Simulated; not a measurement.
# Rb2Cu6S4, PBE: a self-consistent calculation at fixed positions

Program: an electronic-structure code (development build), plane waves with its own PAW datasets. The cell matches entry 8100809 of the Crystallography Open Database, at 0.979 times its volume per atom.

## Input

Lengths are in Å, energies in eV and positions fractional. Keys for the starting density, mixing and convergence are left out.

```yaml
crystal:
  lattice:
    - [0.0, 3.913225, 0.0]
    - [7.354301, -1.956612, 0.0]
    - [3.142009, 0.0, -7.687764]
  atoms:
    - { symbol: Rb, position: [0.1354, 0.2708, 0.9574] }
    - { symbol: Rb, position: [0.8646, 0.7292, 0.0426] }
    - { symbol: Cu, position: [0.5942, 0.1884, 0.3623] }
    - { symbol: Cu, position: [0.4058, 0.8116, 0.6377] }
    - { symbol: Cu, position: [0.689, 0.378, 0.5705] }
    - { symbol: Cu, position: [0.311, 0.622, 0.4295] }
    - { symbol: Cu, position: [0.0609, 0.1218, 0.5968] }
    - { symbol: Cu, position: [0.9391, 0.8782, 0.4032] }
    - { symbol: S, position: [0.477, 0.954, 0.2485] }
    - { symbol: S, position: [0.523, 0.046, 0.7515] }
    - { symbol: S, position: [0.1921, 0.3842, 0.3247] }
    - { symbol: S, position: [0.8079, 0.6158, 0.6753] }
kpoints:
  mp_grid: { grid: [5, 3, 3], shift: [0.5, 0.0, 0.5] }
magnetization:
  spin_polarized: false
scf:
  occupations: { method: fermi_dirac }
  lower_state_search: "off"
hamiltonian:
  pseudopotentials: { kind: paw }
  xc: pbe
basis:
  ecutwfc: 420
```

## Result

- Free energy: -49899.3994 eV per cell, -4158.2833 eV per atom (its zero depends on the PAW datasets)
- Energy extrapolated to zero smearing: -49899.3988 eV per cell
- Valence electrons: 156
- k-points at the start of the run: 23
- Spin: not polarised

Electrons near each atom are the smooth valence density's integral over a sphere (radii in Å: Rb 1.40, Cu 1.40, S 1.32). The spheres may overlap, only waves up to 11 Å⁻¹ are summed, and the values aren't ionic charges.

| Atom | Electrons |
|---|---|
| Rb 1 | 7.51 |
| Rb 2 | 7.51 |
| Cu 3 | 18.69 |
| Cu 4 | 18.69 |
| Cu 5 | 18.71 |
| Cu 6 | 18.71 |
| Cu 7 | 18.78 |
| Cu 8 | 18.78 |
| S 9 | 5.50 |
| S 10 | 5.50 |
| S 11 | 5.44 |
| S 12 | 5.44 |

Long-wave Fourier components of the smooth valence density, as its integral over the cell times exp(-iG·r), in electrons:

| h k l | d, Å | Re | Im |
|---|---|---|---|
| 0 0 1 | 7.688 | -75.8 | 0.00 |
| 0 1 0 | 6.808 | 13.8 | 0.00 |
| 0 1 1 | 6.450 | -4.58 | 0.00 |
| 0 1 -1 | 4.346 | -4.91 | 0.00 |
| 0 1 2 | 4.071 | -12.8 | 0.00 |
| 0 0 2 | 3.844 | 23.6 | 0.00 |
| 1 0 0 | 3.761 | -6.35 | 0.00 |
| 1 -1 0 | 3.761 | -6.35 | 0.00 |
| 0 2 1 | 3.668 | -0.49 | 0.00 |
| 1 0 1 | 3.527 | 11.7 | 0.00 |
| 1 -1 -1 | 3.527 | 11.7 | 0.00 |
| 0 2 0 | 3.404 | -22.7 | 0.00 |
| 1 0 -1 | 3.247 | 5.00 | 0.00 |
| 1 -1 1 | 3.247 | 5.00 | 0.00 |

This state isn't known to be the ground state.
